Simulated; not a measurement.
# Tl2Ti2P2S10B, r2SCAN: a self-consistent calculation at fixed positions

Program: an electronic-structure code (development build), plane waves with its own PAW datasets. The cell is a crystal's, with a point defect. It was generated, and needn't be a real material.

## Input

Lengths are in Å, energies in eV and positions fractional. Keys for the starting density, mixing and convergence are left out.

```yaml
crystal:
  lattice:
    - [6.669587, 0.066467, 0.385393]
    - [-0.178296, 6.974171, -0.042663]
    - [-0.77925, -2.587366, 8.515154]
  atoms:
    - { symbol: Tl, position: [0.271007, 0.34628, 0.536599] }
    - { symbol: Tl, position: [0.732582, 0.699862, 0.450551] }
    - { symbol: Ti, position: [0.491547, 0.269308, 0.994915] }
    - { symbol: Ti, position: [0.475814, 0.730328, 0.016363] }
    - { symbol: P, position: [0.69793, 0.142566, 0.278904] }
    - { symbol: P, position: [0.292661, 0.896678, 0.725794] }
    - { symbol: S, position: [0.412953, 0.061621, 0.155216] }
    - { symbol: S, position: [0.610007, 0.966953, 0.821604] }
    - { symbol: S, position: [0.382666, 0.541556, 0.138302] }
    - { symbol: S, position: [0.680004, 0.444133, 0.841845] }
    - { symbol: S, position: [0.848637, 0.316259, 0.180242] }
    - { symbol: S, position: [0.132154, 0.680112, 0.8398] }
    - { symbol: S, position: [0.123792, 0.182114, 0.837786] }
    - { symbol: S, position: [0.830087, 0.854183, 0.177046] }
    - { symbol: S, position: [0.743255, 0.184572, 0.507376] }
    - { symbol: S, position: [0.221397, 0.805156, 0.50993] }
    - { symbol: B, position: [0.069344, 0.6399, 0.284185] }
kpoints:
  mp_grid: { grid: [3, 3, 2], shift: [0.0, 0.5, 0.0] }
magnetization:
  spin_polarized: false
scf:
  occupations: { method: methfessel_paxton, width: 0.0266 }
  lower_state_search: "off"
hamiltonian:
  pseudopotentials: { kind: paw }
  xc: r2scan
basis:
  ecutwfc: 500
```

## Result

- Free energy: -38663.0814 eV per cell, -2274.2989 eV per atom (its zero depends on the PAW datasets)
- Energy extrapolated to zero smearing: -38663.0812 eV per cell
- Valence electrons: 123
- k-points at the start of the run: 10
- Spin: not polarised

Electrons near each atom are the smooth valence density's integral over a sphere (radii in Å: Tl 1.40, Ti 1.40, P 1.39, S 1.32, B 1.15). The spheres may overlap, only waves up to 11 Å⁻¹ are summed, and the values aren't ionic charges.

| Atom | Electrons |
|---|---|
| Tl 1 | 11.11 |
| Tl 2 | 11.16 |
| Ti 3 | 11.16 |
| Ti 4 | 11.11 |
| P 5 | 5.54 |
| P 6 | 5.10 |
| S 7 | 5.57 |
| S 8 | 5.33 |
| S 9 | 5.73 |
| S 10 | 5.20 |
| S 11 | 5.47 |
| S 12 | 5.16 |
| S 13 | 5.17 |
| S 14 | 5.33 |
| S 15 | 5.42 |
| S 16 | 5.65 |
| B 17 | 2.12 |

Long-wave Fourier components of the smooth valence density, as its integral over the cell times exp(-iG·r), in electrons:

| h k l | d, Å | Re | Im |
|---|---|---|---|
| 0 0 1 | 8.534 | 8.88 | -3.26 |
| 1 0 0 | 6.674 | -24.6 | 0.04 |
| 0 1 0 | 6.668 | -3.61 | 0.75 |
| 0 1 -1 | 6.214 | -0.65 | -3.69 |
| 1 0 -1 | 5.367 | -32.6 | -2.75 |
| 1 0 1 | 5.155 | -6.19 | -0.71 |
| 1 -1 0 | 4.783 | 2.18 | 1.23 |
| 1 1 0 | 4.654 | -2.81 | 6.07 |
| 0 1 1 | 4.635 | 4.38 | -0.97 |
| 1 1 -1 | 4.559 | 5.46 | -4.09 |
| 1 -1 1 | 4.538 | -4.25 | -2.03 |
| 0 0 2 | 4.267 | 19.7 | 0.26 |
| 0 1 -2 | 4.197 | -5.71 | 1.06 |
| 1 -1 -1 | 3.883 | -10.0 | -0.28 |

This state isn't known to be the ground state.
